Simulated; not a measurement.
# CdHg5Si2O7, r2SCAN: a self-consistent calculation at fixed positions

Program: an electronic-structure code (development build), plane waves with its own PAW datasets. The cell is a crystal's, with a point defect. It was generated, and needn't be a real material.

## Input

Lengths are in Å, energies in eV and positions fractional. Keys for the starting density, mixing and convergence are left out.

```yaml
crystal:
  lattice:
    - [5.904239, 3.885712, 0.057234]
    - [5.819279, -3.755638, 0.035936]
    - [2.168019, 0.009106, -5.585658]
  atoms:
    - { symbol: Cd, position: [0.096129, 0.112408, 0.941128] }
    - { symbol: Hg, position: [0.875984, 0.897693, 0.057617] }
    - { symbol: Hg, position: [0.355512, 0.874141, 0.430107] }
    - { symbol: Hg, position: [0.144049, 0.621509, 0.577938] }
    - { symbol: Hg, position: [0.650896, 0.105011, 0.599007] }
    - { symbol: Hg, position: [0.885805, 0.352791, 0.428356] }
    - { symbol: Si, position: [0.654267, 0.65609, 0.889949] }
    - { symbol: Si, position: [0.356686, 0.335194, 0.103486] }
    - { symbol: O, position: [0.277826, 0.307317, 0.888727] }
    - { symbol: O, position: [0.711087, 0.7053, 0.111803] }
    - { symbol: O, position: [0.491054, 0.135991, 0.283156] }
    - { symbol: O, position: [0.882851, 0.519353, 0.721164] }
    - { symbol: O, position: [0.529695, 0.859402, 0.719976] }
    - { symbol: O, position: [0.127651, 0.46311, 0.288] }
    - { symbol: O, position: [0.489632, 0.485826, 0.996625] }
kpoints:
  mp_grid: { grid: [3, 3, 3], shift: [0.0, 0.5, 0.0] }
magnetization:
  spin_polarized: false
scf:
  occupations: { method: fermi_dirac, width: 0.0319 }
  lower_state_search: "off"
hamiltonian:
  pseudopotentials: { kind: paw }
  xc: r2scan
basis:
  ecutwfc: 500
```

## Result

- Free energy: -82667.1287 eV per cell, -5511.1419 eV per atom (its zero depends on the PAW datasets)
- Energy extrapolated to zero smearing: -82667.1287 eV per cell
- Valence electrons: 170
- k-points at the start of the run: 14
- Spin: not polarised

Electrons near each atom are the smooth valence density's integral over a sphere (radii in Å: Cd 1.40, Hg 1.40, Si 1.40, O 0.95). The spheres may overlap, only waves up to 11 Å⁻¹ are summed, and the values aren't ionic charges.

| Atom | Electrons |
|---|---|
| Cd 1 | 18.82 |
| Hg 2 | 18.79 |
| Hg 3 | 18.60 |
| Hg 4 | 18.64 |
| Hg 5 | 18.65 |
| Hg 6 | 18.69 |
| Si 7 | 6.35 |
| Si 8 | 7.21 |
| O 9 | 5.82 |
| O 10 | 5.84 |
| O 11 | 5.82 |
| O 12 | 5.80 |
| O 13 | 5.90 |
| O 14 | 5.80 |
| O 15 | 5.93 |

Long-wave Fourier components of the smooth valence density, as its integral over the cell times exp(-iG·r), in electrons:

| h k l | d, Å | Re | Im |
|---|---|---|---|
| 1 0 0 | 6.335 | 16.0 | 0.50 |
| 0 1 0 | 6.202 | 14.7 | -2.18 |
| 0 0 1 | 5.603 | -14.1 | 3.77 |
| 1 1 0 | 5.480 | -10.1 | 1.43 |
| 1 1 1 | 4.876 | -5.74 | 2.71 |
| 1 0 1 | 4.689 | 12.8 | 3.58 |
| 0 1 1 | 4.659 | 14.8 | -1.25 |
| 1 0 -1 | 3.833 | 9.93 | 3.92 |
| 1 -1 0 | 3.820 | -21.2 | 12.5 |
| 0 1 -1 | 3.789 | 10.7 | -2.43 |
| 2 1 1 | 3.373 | -2.62 | -0.36 |
| 1 1 -1 | 3.366 | 8.08 | 1.48 |
| 2 1 0 | 3.325 | -4.56 | -7.17 |
| 1 2 1 | 3.321 | -0.33 | -2.08 |

This state isn't known to be the ground state.
